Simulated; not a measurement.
# Ga12Co4, r2SCAN +U: a self-consistent calculation at fixed positions

Program: an electronic-structure code (development build), plane waves with its own PAW datasets. The cell is strained, with displaced atoms. It was generated, and needn't be a real material.

## Input

Lengths are in Å, energies in eV and positions fractional. Keys for the starting density, mixing and convergence are left out.

```yaml
crystal:
  lattice:
    - [6.214501, 0.078914, -0.018417]
    - [0.078914, 6.232521, 0.046878]
    - [-0.019003, 0.048368, 6.447685]
  atoms:
    - { symbol: Ga, position: [0.165893, 0.157131, 0.26114] }
    - { symbol: Ga, position: [0.352005, 0.672923, 0.77648] }
    - { symbol: Ga, position: [0.849351, 0.854075, 0.273368] }
    - { symbol: Ga, position: [0.67013, 0.341312, 0.770422] }
    - { symbol: Ga, position: [0.6578, 0.342401, 0.236289] }
    - { symbol: Ga, position: [0.843125, 0.837887, 0.743565] }
    - { symbol: Ga, position: [0.340744, 0.660827, 0.230582] }
    - { symbol: Ga, position: [0.155969, 0.153956, 0.739633] }
    - { symbol: Ga, position: [0.999709, 0.491943, 0.993904] }
    - { symbol: Ga, position: [0.991373, 0.502388, 0.491026] }
    - { symbol: Ga, position: [0.499718, 0.999539, 0.488951] }
    - { symbol: Ga, position: [0.509384, 0.998073, 0.999267] }
    - { symbol: Co, position: [0.352045, 0.354999, 0.006467] }
    - { symbol: Co, position: [0.154382, 0.841971, 0.511534] }
    - { symbol: Co, position: [0.656289, 0.652865, 0.997355] }
    - { symbol: Co, position: [0.844008, 0.154863, 0.506046] }
kpoints:
  mp_grid: { grid: [3, 3, 3], shift: [0.5, 0.0, 0.0] }
magnetization:
  spin_polarized: false
scf:
  occupations: { method: fermi_dirac }
  lower_state_search: "off"
hamiltonian:
  pseudopotentials: { kind: paw }
  xc: r2scan
  hubbard:
    projectors: all-electron-ortho-atomic
    sites: [{ species: Co, l: d, u_eff: 6.4 }]
basis:
  ecutwfc: 500
```

## Result

- Free energy: -65993.2345 eV per cell, -4124.5772 eV per atom (its zero depends on the PAW datasets)
- Energy extrapolated to zero smearing: -65993.1844 eV per cell
- Valence electrons: 224
- k-points at the start of the run: 14
- Spin: not polarised

Electrons near each atom are the smooth valence density's integral over a sphere (radii in Å: Ga 1.40, Co 1.39). The spheres may overlap, only waves up to 11 Å⁻¹ are summed, and the values aren't ionic charges.

| Atom | Electrons |
|---|---|
| Ga 1 | 12.06 |
| Ga 2 | 12.11 |
| Ga 3 | 12.07 |
| Ga 4 | 12.08 |
| Ga 5 | 12.08 |
| Ga 6 | 12.08 |
| Ga 7 | 12.04 |
| Ga 8 | 12.02 |
| Ga 9 | 12.16 |
| Ga 10 | 12.09 |
| Ga 11 | 12.11 |
| Ga 12 | 12.13 |
| Co 13 | 17.26 |
| Co 14 | 17.27 |
| Co 15 | 17.34 |
| Co 16 | 17.27 |

Eigenvalues of the Hubbard occupation matrices (for one spin):

- Co 13 3d: 0.75 0.75 0.85 0.86 0.91
- Co 14 3d: 0.75 0.76 0.84 0.87 0.91
- Co 15 3d: 0.75 0.76 0.85 0.86 0.91
- Co 16 3d: 0.75 0.76 0.84 0.86 0.91

Long-wave Fourier components of the smooth valence density, as its integral over the cell times exp(-iG·r), in electrons:

| h k l | d, Å | Re | Im |
|---|---|---|---|
| 0 0 1 | 6.447 | 2.19 | 0.40 |
| 0 1 0 | 6.231 | 0.70 | 0.91 |
| 1 0 0 | 6.213 | -0.12 | 2.14 |
| 0 1 1 | 4.514 | -41.2 | 0.84 |
| 1 0 -1 | 4.488 | -36.9 | -2.60 |
| 1 0 1 | 4.460 | -40.4 | 1.57 |
| 1 1 0 | 4.456 | 3.87 | -1.75 |
| 0 1 -1 | 4.447 | -36.5 | -0.75 |
| 1 -1 0 | 4.345 | -0.10 | -0.07 |
| 1 1 1 | 3.677 | -27.1 | 1.10 |
| 1 1 -1 | 3.655 | -34.3 | -2.11 |
| 1 -1 -1 | 3.628 | 32.8 | 3.20 |
| 1 -1 1 | 3.578 | 33.2 | 1.68 |
| 0 0 2 | 3.224 | 16.7 | 3.26 |

This state isn't known to be the ground state.
